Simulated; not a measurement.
# CaC2O2, PBE: a self-consistent calculation at fixed positions

Program: an electronic-structure code (development build), plane waves with its own PAW datasets. The system is an isolated atom, molecule or cluster in a periodic box.

## Input

Lengths are in Å, energies in eV and positions fractional. Keys for the starting density, mixing and convergence are left out.

```yaml
crystal:
  lattice:
    - [8.837928, 0.0, 0.0]
    - [0.0, 13.882894, 0.0]
    - [0.0, 0.0, 9.324955]
  atoms:
    - { symbol: Ca, position: [0.501323536, 0.499524298, 0.502750016] }
    - { symbol: C, position: [0.443198115, 0.658006448, 0.435424607] }
    - { symbol: O, position: [0.415647828, 0.735396263, 0.393939259] }
    - { symbol: C, position: [0.556644837, 0.340633321, 0.569512511] }
    - { symbol: O, position: [0.584352172, 0.264603737, 0.606060741] }
kpoints:
  mp_grid: { grid: [1, 1, 1], shift: [0.0, 0.0, 0.0] }
magnetization:
  spin_polarized: false
scf:
  occupations: { method: gaussian, width: 0.0121 }
  lower_state_search: "off"
hamiltonian:
  pseudopotentials: { kind: paw }
  xc: pbe
basis:
  ecutwfc: 420
```

## Result

- Free energy: -3448.3382 eV per cell, -689.6676 eV per atom (its zero depends on the PAW datasets)
- Energy extrapolated to zero smearing: -3448.3319 eV per cell
- Valence electrons: 30
- k-points at the start of the run: 1
- Spin: not polarised

Electrons near each atom are the smooth valence density's integral over a sphere (radii in Å: Ca 1.40, C 1.06, O 0.95). The spheres may overlap, only waves up to 11 Å⁻¹ are summed, and the values aren't ionic charges.

| Atom | Electrons |
|---|---|
| Ca 1 | 8.58 |
| C 2 | 4.70 |
| O 3 | 5.94 |
| C 4 | 4.87 |
| O 5 | 6.00 |

Long-wave Fourier components of the smooth valence density, as its integral over the cell times exp(-iG·r), in electrons:

| h k l | d, Å | Re | Im |
|---|---|---|---|
| 0 1 0 | 13.883 | -14.6 | -0.02 |
| 0 0 1 | 9.325 | -25.1 | 0.25 |
| 1 0 0 | 8.838 | -26.1 | 0.06 |
| 0 1 1 | 7.741 | 22.9 | -0.21 |
| 0 1 -1 | 7.741 | 3.39 | 0.18 |
| 1 1 0 | 7.455 | 21.3 | -0.04 |
| 1 -1 0 | 7.455 | 5.20 | -0.08 |
| 0 2 0 | 6.941 | -5.73 | 0.02 |
| 1 0 1 | 6.415 | 17.4 | -0.27 |
| 1 0 -1 | 6.415 | 26.7 | 0.19 |
| 1 1 1 | 5.823 | -25.6 | 0.26 |
| 1 1 -1 | 5.823 | -11.0 | -0.15 |
| 1 -1 1 | 5.823 | 3.39 | 0.19 |
| 1 -1 -1 | 5.823 | -14.8 | -0.12 |

This state isn't known to be the ground state.
